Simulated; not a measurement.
# Pb2Se2F6In2, PBE: a self-consistent calculation at fixed positions

Program: an electronic-structure code (development build), plane waves with its own PAW datasets. The cell is a stack of two films. It was generated, and needn't be a real material.

## Input

Lengths are in Å, energies in eV and positions fractional. Keys for the starting density, mixing and convergence are left out.

```yaml
crystal:
  lattice:
    - [4.487758, -0.018533, 0.037777]
    - [-2.227829, -3.932359, -0.051213]
    - [0.127729, 0.126197, 15.361591]
  atoms:
    - { symbol: Pb, position: [0.629469, 0.209506, 0.079791] }
    - { symbol: Pb, position: [0.310959, 0.519863, 0.266336] }
    - { symbol: Se, position: [0.355691, 0.594331, 0.099374] }
    - { symbol: Se, position: [0.955682, 0.83462, 0.35277] }
    - { symbol: F, position: [0.996097, 0.025522, 0.498934] }
    - { symbol: F, position: [0.613228, 0.41921, 0.499261] }
    - { symbol: F, position: [0.431851, 0.935243, 0.495585] }
    - { symbol: F, position: [0.739657, 0.194525, 0.773012] }
    - { symbol: F, position: [0.04171, 0.793058, 0.764753] }
    - { symbol: F, position: [0.297334, 0.374425, 0.764774] }
    - { symbol: In, position: [0.398928, 0.146825, 0.653406] }
    - { symbol: In, position: [0.07638, 0.453352, 0.880588] }
kpoints:
  mp_grid: { grid: [5, 5, 2], shift: [0.0, 0.5, 0.0] }
magnetization:
  spin_polarized: false
scf:
  occupations: { method: fermi_dirac }
  lower_state_search: "off"
hamiltonian:
  pseudopotentials: { kind: paw }
  xc: pbe
basis:
  ecutwfc: 420
```

## Result

- Free energy: -50787.1020 eV per cell, -4232.2585 eV per atom (its zero depends on the PAW datasets)
- Energy extrapolated to zero smearing: -50786.9590 eV per cell
- Valence electrons: 128
- k-points at the start of the run: 26
- Spin: not polarised

Electrons near each atom are the smooth valence density's integral over a sphere (radii in Å: Pb 1.40, Se 1.40, F 0.96, In 1.40). The spheres may overlap, only waves up to 11 Å⁻¹ are summed, and the values aren't ionic charges.

| Atom | Electrons |
|---|---|
| Pb 1 | 12.14 |
| Pb 2 | 11.99 |
| Se 3 | 15.29 |
| Se 4 | 14.64 |
| F 5 | 6.48 |
| F 6 | 6.46 |
| F 7 | 6.46 |
| F 8 | 6.66 |
| F 9 | 6.62 |
| F 10 | 6.70 |
| In 11 | 11.00 |
| In 12 | 11.29 |

Long-wave Fourier components of the smooth valence density, as its integral over the cell times exp(-iG·r), in electrons:

| h k l | d, Å | Re | Im |
|---|---|---|---|
| 0 0 1 | 15.358 | -2.79 | -2.26 |
| 0 0 2 | 7.679 | -7.60 | -1.90 |
| 0 0 3 | 5.120 | -9.83 | -27.4 |
| 0 1 0 | 3.941 | -8.84 | -5.60 |
| 1 0 0 | 3.914 | -5.05 | -17.5 |
| 1 -1 0 | 3.885 | -0.98 | -0.35 |
| 0 0 4 | 3.840 | 3.65 | -26.0 |
| 0 1 -1 | 3.833 | -45.8 | -12.6 |
| 0 1 1 | 3.802 | -3.56 | 1.13 |
| 1 0 1 | 3.798 | -4.23 | 0.11 |
| 1 -1 1 | 3.787 | -7.19 | 13.7 |
| 1 0 -1 | 3.787 | -4.42 | -9.43 |
| 1 -1 -1 | 3.747 | -30.3 | 35.1 |
| 0 1 -2 | 3.530 | 22.1 | -1.05 |

This state isn't known to be the ground state.
